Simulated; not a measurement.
# Te2Bi2I2, r2SCAN: a self-consistent calculation at fixed positions

Program: an electronic-structure code (development build), plane waves with its own PAW datasets. The cell is a crystal's, with a point defect. It was generated, and needn't be a real material. It carries a charge of +2 e.

## Input

Lengths are in Å, energies in eV and positions fractional. Keys for the starting density, mixing and convergence are left out.

```yaml
crystal:
  lattice:
    - [6.453096, 3.76161, 0.012509]
    - [-2.09102, 3.657666, 0.117918]
    - [4.189168, 0.218257, 6.970655]
  atoms:
    - { symbol: Te, position: [0.159779, 0.210223, 0.384854] }
    - { symbol: Te, position: [0.595648, 0.75831, 0.4546] }
    - { symbol: Bi, position: [0.324152, 0.305646, 0.714693] }
    - { symbol: I, position: [0.84833, 0.9154, 0.723085] }
    - { symbol: Bi, position: [0.032455, 0.073864, 0.996143] }
    - { symbol: I, position: [0.514535, 0.532366, 0.981073] }
kpoints:
  mp_grid: { grid: [3, 5, 3], shift: [0.5, 0.0, 0.0] }
magnetization:
  spin_polarized: false
scf:
  occupations: { method: methfessel_paxton, width: 0.0261 }
  lower_state_search: "off"
hamiltonian:
  pseudopotentials: { kind: paw }
  xc: r2scan
total_charge: 2
basis:
  ecutwfc: 500
```

## Result

- Free energy: -53880.5596 eV per cell, -8980.0933 eV per atom (its zero depends on the PAW datasets)
- Energy extrapolated to zero smearing: -53880.5596 eV per cell
- Valence electrons: 94
- k-points at the start of the run: 23
- Spin: not polarised

Electrons near each atom are the smooth valence density's integral over a sphere (radii in Å: Te 1.40, Bi 1.40, I 1.40). The spheres may overlap, only waves up to 11 Å⁻¹ are summed, and the values aren't ionic charges.

| Atom | Electrons |
|---|---|
| Te 1 | 13.66 |
| Te 2 | 13.84 |
| Bi 3 | 12.72 |
| I 4 | 14.81 |
| Bi 5 | 12.61 |
| I 6 | 14.88 |

Long-wave Fourier components of the smooth valence density, as the integral over the cell of the density times exp(-iG·r), in electrons:

| h k l | d, Å | Re | Im |
|---|---|---|---|
| 0 0 1 | 7.015 | -1.69 | 16.2 |
| 1 0 1 | 6.601 | -3.61 | 0.23 |
| 1 0 0 | 6.585 | -3.61 | -4.30 |
| 0 1 0 | 4.093 | 7.53 | -4.87 |
| 0 1 -1 | 3.972 | -5.50 | -7.47 |
| 1 0 2 | 3.969 | -6.56 | 0.16 |
| 1 0 -1 | 3.959 | 7.54 | 0.39 |
| 2 0 1 | 3.735 | -5.63 | 1.85 |
| 1 1 0 | 3.680 | -0.86 | -7.31 |
| 1 -1 1 | 3.654 | 4.60 | 4.49 |
| 0 0 2 | 3.508 | 11.4 | 11.6 |
| 1 1 1 | 3.326 | 6.00 | 4.32 |
| 1 -1 0 | 3.303 | 52.2 | 18.6 |
| 2 0 2 | 3.301 | 49.7 | -26.1 |

This state isn't known to be the ground state.
